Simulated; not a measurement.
# BePd, a composed functional: a self-consistent calculation at fixed positions

Program: an electronic-structure code (development build), plane waves with its own PAW datasets. The cell is strained, with displaced atoms. It was generated, and needn't be a real material.

## Input

Lengths are in Å, energies in eV and positions fractional. Keys for the starting density, mixing and convergence are left out.

```yaml
crystal:
  lattice:
    - [2.677301, -0.012605, -0.041533]
    - [-0.012605, 2.745747, -0.069164]
    - [-0.041533, -0.069164, 2.837389]
  atoms:
    - { symbol: Be, position: [0.936668, 0.032611, 0.062626], spin: 0.0 }
    - { symbol: Pd, position: [0.535579, 0.614891, 0.429272], spin: 1.0 }
kpoints:
  mp_grid: { grid: [4, 4, 4], shift: [0, 0, 0] }
magnetization:
  spin_polarized: true
scf:
  occupations: { method: gaussian, width: 0.0108 }
hamiltonian:
  pseudopotentials: { kind: paw }
  xc: { exchange: pbe, correlation: pbe, exx: { coeff: 0.074 } }
basis:
  ecutwfc: 420
```

## Result

The hybrid ran on the mesh above. Its free energy and density were then corrected to a 7×7×6 mesh, by adding the change that a PBE run showed between the two meshes.

- Free energy: -7066.4819 eV per cell, -3533.2409 eV per atom (its zero depends on the PAW datasets)
- Valence electrons: 20
- k-points at the start of the run: 36
- Spin: collinear
- Total spin moment of the cell: about 0.0 μB

Electrons near each atom are the smooth valence density's integral over a sphere (radii in Å: Be 1.31, Pd 1.40). The spheres may overlap, only waves up to 11 Å⁻¹ are summed, and the values aren't ionic charges. The spin moments are the program's own, from other spheres that don't overlap.

| Atom | Electrons | Spin moment, μB |
|---|---|---|
| Be 1 | 3.05 | 0.00 |
| Pd 2 | 17.87 | 0.02 |

Long-wave Fourier components of the smooth valence density, as its integral over the cell times exp(-iG·r), in electrons:

| h k l | d, Å | Re | Im |
|---|---|---|---|
| 0 0 1 | 2.834 | -9.55 | -5.05 |
| 0 1 0 | 2.743 | -7.61 | 7.07 |
| 1 0 0 | 2.676 | -9.88 | 2.56 |
| 0 1 -1 | 2.022 | 2.96 | -6.80 |
| 1 0 -1 | 1.976 | 5.64 | -4.42 |
| 1 -1 0 | 1.926 | 6.11 | 3.33 |
| 0 1 1 | 1.924 | 6.66 | -1.92 |
| 1 0 1 | 1.917 | 6.74 | 1.50 |
| 1 1 0 | 1.906 | 3.97 | -5.49 |
| 1 1 -1 | 1.624 | -1.01 | 4.98 |
| 1 -1 1 | 1.602 | -2.95 | -4.00 |
| 1 -1 -1 | 1.583 | -4.84 | -0.31 |
| 1 1 1 | 1.542 | -4.02 | 2.18 |
| 0 0 2 | 1.417 | 2.19 | 2.82 |

This state isn't known to be the ground state.
